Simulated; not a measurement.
# CoN6C6H3, a composed functional: a self-consistent calculation at fixed positions

Program: an electronic-structure code (development build), plane waves with its own PAW datasets. The cell is strained, with displaced atoms. It was generated, and needn't be a real material.

## Input

Lengths are in Å, energies in eV and positions fractional. Keys for the starting density, mixing and convergence are left out.

```yaml
crystal:
  lattice:
    - [6.594581, 0.012795, -0.1308]
    - [-3.286209, 5.690539, 0.144843]
    - [-0.116661, 0.081817, 5.935125]
  atoms:
    - { symbol: Co, position: [0.995078, 0.996402, 0.000823] }
    - { symbol: "N", position: [0.374653, 4.8e-05, 0.322026] }
    - { symbol: "N", position: [0.001818, 0.378086, 0.321871] }
    - { symbol: "N", position: [0.623621, 0.625276, 0.325084] }
    - { symbol: "N", position: [0.999932, 0.623497, 0.677909] }
    - { symbol: "N", position: [0.625454, 0.001649, 0.676982] }
    - { symbol: "N", position: [0.373827, 0.371707, 0.67748] }
    - { symbol: C, position: [0.239873, 0.004537, 0.193048] }
    - { symbol: C, position: [0.00052, 0.237254, 0.194888] }
    - { symbol: C, position: [0.760879, 0.756907, 0.194867] }
    - { symbol: C, position: [0.997987, 0.760301, 0.808995] }
    - { symbol: C, position: [0.763596, 0.000324, 0.808559] }
    - { symbol: C, position: [0.237229, 0.237775, 0.80436] }
    - { symbol: H, position: [0.496951, 0.999375, 0.503343] }
    - { symbol: H, position: [0.001457, 0.501846, 0.5032] }
    - { symbol: H, position: [0.50581, 0.50285, 0.497142] }
kpoints:
  mp_grid: { grid: [3, 3, 3], shift: [0.0, 0.5, 0.0] }
magnetization:
  spin_polarized: false
scf:
  occupations: { method: fermi_dirac, width: 0.0103 }
  lower_state_search: "off"
hamiltonian:
  pseudopotentials: { kind: paw }
  xc: { exchange: { pbe: 0.6, b88: 0.4 }, correlation: lyp }
basis:
  ecutwfc: 420
```

## Result

- Free energy: -8989.9673 eV per cell, -561.8730 eV per atom (its zero depends on the PAW datasets)
- Energy extrapolated to zero smearing: -8989.9673 eV per cell
- Valence electrons: 74
- k-points at the start of the run: 14
- Spin: not polarised

Electrons near each atom are the smooth valence density's integral over a sphere (radii in Å: Co 1.39, N 1.02, C 1.06, H 0.66). The spheres may overlap, only waves up to 11 Å⁻¹ are summed, and the values aren't ionic charges.

| Atom | Electrons |
|---|---|
| Co 1 | 17.91 |
| N 2 | 5.37 |
| N 3 | 5.21 |
| N 4 | 5.34 |
| N 5 | 5.21 |
| N 6 | 5.33 |
| N 7 | 5.34 |
| C 8 | 4.60 |
| C 9 | 4.34 |
| C 10 | 4.52 |
| C 11 | 4.33 |
| C 12 | 4.55 |
| C 13 | 4.55 |
| H 14 | 0.65 |
| H 15 | 0.59 |
| H 16 | 0.63 |

Long-wave Fourier components of the smooth valence density, as the integral over the cell of the density times exp(-iG·r), in electrons:

| h k l | d, Å | Re | Im |
|---|---|---|---|
| 0 0 1 | 5.930 | 8.26 | -0.08 |
| 1 0 0 | 5.716 | 18.6 | 0.40 |
| 0 1 0 | 5.695 | 18.5 | 0.19 |
| 1 -1 0 | 5.693 | 18.6 | 0.00 |
| 1 -1 -1 | 4.209 | 18.8 | 0.20 |
| 0 1 1 | 4.166 | 18.9 | 0.35 |
| 1 0 -1 | 4.158 | 18.9 | 0.46 |
| 1 0 1 | 4.074 | 18.6 | 0.48 |
| 0 1 -1 | 4.052 | 18.4 | 0.33 |
| 1 -1 1 | 4.011 | 18.4 | -0.03 |
| 1 1 0 | 3.297 | -1.89 | 0.65 |
| 2 -1 0 | 3.295 | -1.55 | 0.59 |
| 1 -2 0 | 3.283 | -1.36 | -0.13 |
| 0 0 2 | 2.965 | -8.20 | -0.02 |

This state isn't known to be the ground state. Spin polarisation was switched off, and a magnetic state may lie much lower.
